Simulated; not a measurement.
# Na3Be3H9, r2SCAN: a self-consistent calculation at fixed positions

Program: an electronic-structure code (development build), plane waves with its own PAW datasets. The cell is a slab in vacuum. It was generated, and needn't be a real material.

## Input

Lengths are in Å, energies in eV and positions fractional. Keys for the starting density, mixing and convergence are left out.

```yaml
crystal:
  lattice:
    - [3.392366, 0.0, 0.0]
    - [0.010721, -3.264933, 0.0]
    - [0.0, 0.0, 25.43539973]
  atoms:
    - { symbol: Na, position: [0.509858, 0.486834, 0.33551435] }
    - { symbol: Na, position: [0.475443, 0.526982, 0.46835217] }
    - { symbol: Na, position: [0.442299, 0.499392, 0.59891338] }
    - { symbol: Be, position: [0.979954, 0.994658, 0.40557136] }
    - { symbol: Be, position: [0.026616, 0.974692, 0.53150447] }
    - { symbol: Be, position: [0.007028, 0.987807, 0.65962945] }
    - { symbol: H, position: [0.962842, 0.980068, 0.33417993] }
    - { symbol: H, position: [0.004184, 0.012263, 0.47211379] }
    - { symbol: H, position: [0.996369, 0.951539, 0.6012441] }
    - { symbol: H, position: [0.014193, 0.48914, 0.4013472] }
    - { symbol: H, position: [0.020665, 0.456172, 0.52759498] }
    - { symbol: H, position: [0.002883, 0.446016, 0.66122985] }
    - { symbol: H, position: [0.480755, 0.030347, 0.39626018] }
    - { symbol: H, position: [0.494903, 0.039182, 0.53226545] }
    - { symbol: H, position: [0.491443, 0.969629, 0.66582007] }
kpoints:
  mp_grid: { grid: [5, 6, 1], shift: [0.0, 0.0, 0.0] }
magnetization:
  spin_polarized: false
scf:
  occupations: { method: fermi_dirac, width: 0.1162 }
  lower_state_search: "off"
hamiltonian:
  pseudopotentials: { kind: paw }
  xc: r2scan
efield:
  axis: 3
  dipole_correction: true
  amplitude: -0.104
basis:
  ecutwfc: 500
```

## Result

- Free energy: -4889.8138 eV per cell, -325.9876 eV per atom (its zero depends on the PAW datasets)
- Energy extrapolated to zero smearing: -4889.8132 eV per cell
- Valence electrons: 42
- k-points at the start of the run: 16
- Spin: not polarised

Electrons near each atom are the smooth valence density's integral over a sphere (radii in Å: Na 1.40, Be 1.31, H 0.66). The spheres may overlap, only waves up to 11 Å⁻¹ are summed, and the values aren't ionic charges.

| Atom | Electrons |
|---|---|
| Na 1 | 8.32 |
| Na 2 | 8.44 |
| Na 3 | 8.45 |
| Be 4 | 1.97 |
| Be 5 | 2.14 |
| Be 6 | 1.99 |
| H 7 | 0.65 |
| H 8 | 0.73 |
| H 9 | 0.73 |
| H 10 | 0.72 |
| H 11 | 0.72 |
| H 12 | 0.72 |
| H 13 | 0.70 |
| H 14 | 0.71 |
| H 15 | 0.68 |

Long-wave Fourier components of the smooth valence density, as its integral over the cell times exp(-iG·r), in electrons:

| h k l | d, Å | Re | Im |
|---|---|---|---|
| 0 0 1 | 25.435 | -32.1 | -2.82 |
| 0 0 2 | 12.718 | 10.6 | 1.82 |
| 0 0 3 | 8.479 | 6.03 | 2.21 |
| 0 0 4 | 6.359 | -8.15 | -4.30 |
| 0 0 5 | 5.087 | 0.18 | 0.37 |
| 0 0 6 | 4.239 | 6.33 | 8.24 |
| 0 0 7 | 3.634 | -4.91 | -15.4 |
| 1 0 0 | 3.392 | -15.9 | -3.41 |
| 1 0 1 | 3.363 | 14.0 | 6.47 |
| 1 0 -1 | 3.363 | 10.3 | -0.16 |
| 1 0 2 | 3.278 | -6.38 | -4.84 |
| 1 0 -2 | 3.278 | -1.27 | 0.20 |
| 0 1 0 | 3.265 | -16.3 | 0.26 |
| 0 1 1 | 3.238 | 12.3 | 2.49 |

This state isn't known to be the ground state.
